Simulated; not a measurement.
# Co2O6BaPr, a composed functional: a self-consistent calculation at fixed positions

Program: an electronic-structure code (development build), plane waves with its own PAW datasets. The cell is strained, with displaced atoms. It was generated, and needn't be a real material.

## Input

Lengths are in Å, energies in eV and positions fractional. Keys for the starting density, mixing and convergence are left out.

```yaml
crystal:
  lattice:
    - [3.851867, -0.005108, -0.050958]
    - [-0.005108, 3.882688, 0.044251]
    - [-0.099507, 0.086409, 7.582782]
  atoms:
    - { symbol: Co, position: [0.494836, 0.49722, 0.24717] }
    - { symbol: Co, position: [0.498817, 0.519105, 0.746716] }
    - { symbol: O, position: [0.507332, 0.997081, 0.226507] }
    - { symbol: O, position: [0.997749, 0.515756, 0.217129] }
    - { symbol: O, position: [0.4898, 0.986977, 0.779597] }
    - { symbol: O, position: [0.007134, 0.497816, 0.776101] }
    - { symbol: Ba, position: [0.984288, 0.009556, 0.999643] }
    - { symbol: Pr, position: [0.003141, 0.982046, 0.513286] }
    - { symbol: O, position: [0.498599, 0.506772, 0.007371] }
    - { symbol: O, position: [0.487426, 0.498762, 0.504078] }
kpoints:
  mp_grid: { grid: [5, 5, 3], shift: [0.0, 0.0, 0.0] }
magnetization:
  spin_polarized: false
scf:
  occupations: { method: fermi_dirac }
  lower_state_search: "off"
hamiltonian:
  pseudopotentials: { kind: paw }
  xc: { exchange: { slater: 0.72, pbe: 0.28 }, correlation: pbe }
basis:
  ecutwfc: 420
```

## Result

- Free energy: -25975.4848 eV per cell, -2597.5485 eV per atom (its zero depends on the PAW datasets)
- Energy extrapolated to zero smearing: -25975.1372 eV per cell
- Valence electrons: 93
- k-points at the start of the run: 38
- Spin: not polarised

Electrons near each atom are the smooth valence density's integral over a sphere (radii in Å: Co 1.39, O 0.95, Ba 1.40, Pr 1.40). The spheres may overlap, only waves up to 11 Å⁻¹ are summed, and the values aren't ionic charges.

| Atom | Electrons |
|---|---|
| Co 1 | 17.80 |
| Co 2 | 17.83 |
| O 3 | 5.57 |
| O 4 | 5.58 |
| O 5 | 5.60 |
| O 6 | 5.59 |
| Ba 7 | 7.58 |
| Pr 8 | 10.20 |
| O 9 | 5.61 |
| O 10 | 5.62 |

Long-wave Fourier components of the smooth valence density, as its integral over the cell times exp(-iG·r), in electrons:

| h k l | d, Å | Re | Im |
|---|---|---|---|
| 0 0 1 | 7.579 | 1.38 | 0.82 |
| 0 1 0 | 3.882 | -25.0 | 3.08 |
| 1 0 0 | 3.851 | -25.0 | -0.89 |
| 0 0 2 | 3.790 | -24.0 | -3.02 |
| 0 1 1 | 3.487 | -3.91 | -0.03 |
| 1 0 -1 | 3.470 | -2.46 | 0.14 |
| 0 1 -1 | 3.424 | -0.60 | -1.27 |
| 1 0 1 | 3.397 | -1.46 | 1.55 |
| 0 1 2 | 2.743 | 23.0 | -0.07 |
| 1 0 -2 | 2.737 | 22.9 | 0.39 |
| 1 -1 0 | 2.737 | 22.8 | 2.12 |
| 1 1 0 | 2.731 | 22.9 | 0.03 |
| 0 1 -2 | 2.681 | 22.1 | -2.74 |
| 1 0 2 | 2.666 | 22.6 | 0.57 |

This state isn't known to be the ground state.
